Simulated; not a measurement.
# MgBiLi2, a composed functional: a self-consistent calculation at fixed positions

Program: an electronic-structure code (development build), plane waves with its own PAW datasets. The cell is a known structure type with other elements put in, then strained and with its atoms displaced. It was generated, and needn't be a real material.

## Input

Lengths are in Å, energies in eV and positions fractional. Keys for the starting density, mixing and convergence are left out.

```yaml
crystal:
  lattice:
    - [0.039853, 3.462947, 3.439137]
    - [3.638505, -0.037754, 3.516743]
    - [3.520869, 3.422918, 0.079882]
  atoms:
    - { symbol: Mg, position: [0.013382, 0.957431, 0.084355] }
    - { symbol: Bi, position: [0.526456, 0.611539, 0.454086] }
    - { symbol: Li, position: [0.237182, 0.197041, 0.33491] }
    - { symbol: Li, position: [0.751249, 0.718181, 0.733244] }
kpoints:
  mp_grid: { grid: [3, 3, 3], shift: [0, 0, 0] }
magnetization:
  spin_polarized: false
scf:
  occupations: { method: cold, width: 0.0361 }
hamiltonian:
  pseudopotentials: { kind: paw }
  xc:
    exchange: pbe
    correlation: pbe
    exx: { coeff: 0.48, omega: 0.292 }
basis:
  ecutwfc: 420
```

## Result

The hybrid ran on the mesh above. Its free energy and density were then corrected to a 5×5×5 mesh, by adding the change that a PBE run showed between the two meshes.

- Free energy: -14738.5457 eV per cell, -3684.6364 eV per atom (its zero depends on the PAW datasets)
- Valence electrons: 31
- k-points at the start of the run: 14
- Spin: not polarised

Electrons near each atom are the smooth valence density's integral over a sphere (radii in Å: Mg 1.40, Bi 1.40, Li 1.40). The spheres may overlap, only waves up to 11 Å⁻¹ are summed, and the values aren't ionic charges.

| Atom | Electrons |
|---|---|
| Mg 1 | 8.86 |
| Bi 2 | 13.01 |
| Li 3 | 2.77 |
| Li 4 | 2.79 |

Long-wave Fourier components of the smooth valence density, as its integral over the cell times exp(-iG·r), in electrons:

| h k l | d, Å | Re | Im |
|---|---|---|---|
| 0 1 0 | 4.112 | 0.00 | 8.93 |
| 1 1 1 | 4.055 | -0.31 | 3.05 |
| 1 0 0 | 3.994 | -2.08 | 1.07 |
| 0 0 1 | 3.934 | -4.29 | -6.57 |
| 0 1 1 | 3.556 | 12.0 | -5.99 |
| 1 0 1 | 3.461 | 11.5 | -2.52 |
| 1 1 0 | 3.435 | 9.45 | -6.79 |
| 1 2 1 | 2.528 | 11.4 | -5.38 |
| 1 -1 0 | 2.508 | 14.7 | 0.17 |
| 1 1 2 | 2.453 | 12.7 | -7.05 |
| 2 1 1 | 2.440 | 13.4 | -6.32 |
| 0 1 -1 | 2.437 | 10.4 | 1.00 |
| 1 0 -1 | 2.417 | 14.0 | 0.93 |
| 0 2 1 | 2.173 | 4.44 | 4.68 |

This state isn't known to be the ground state.
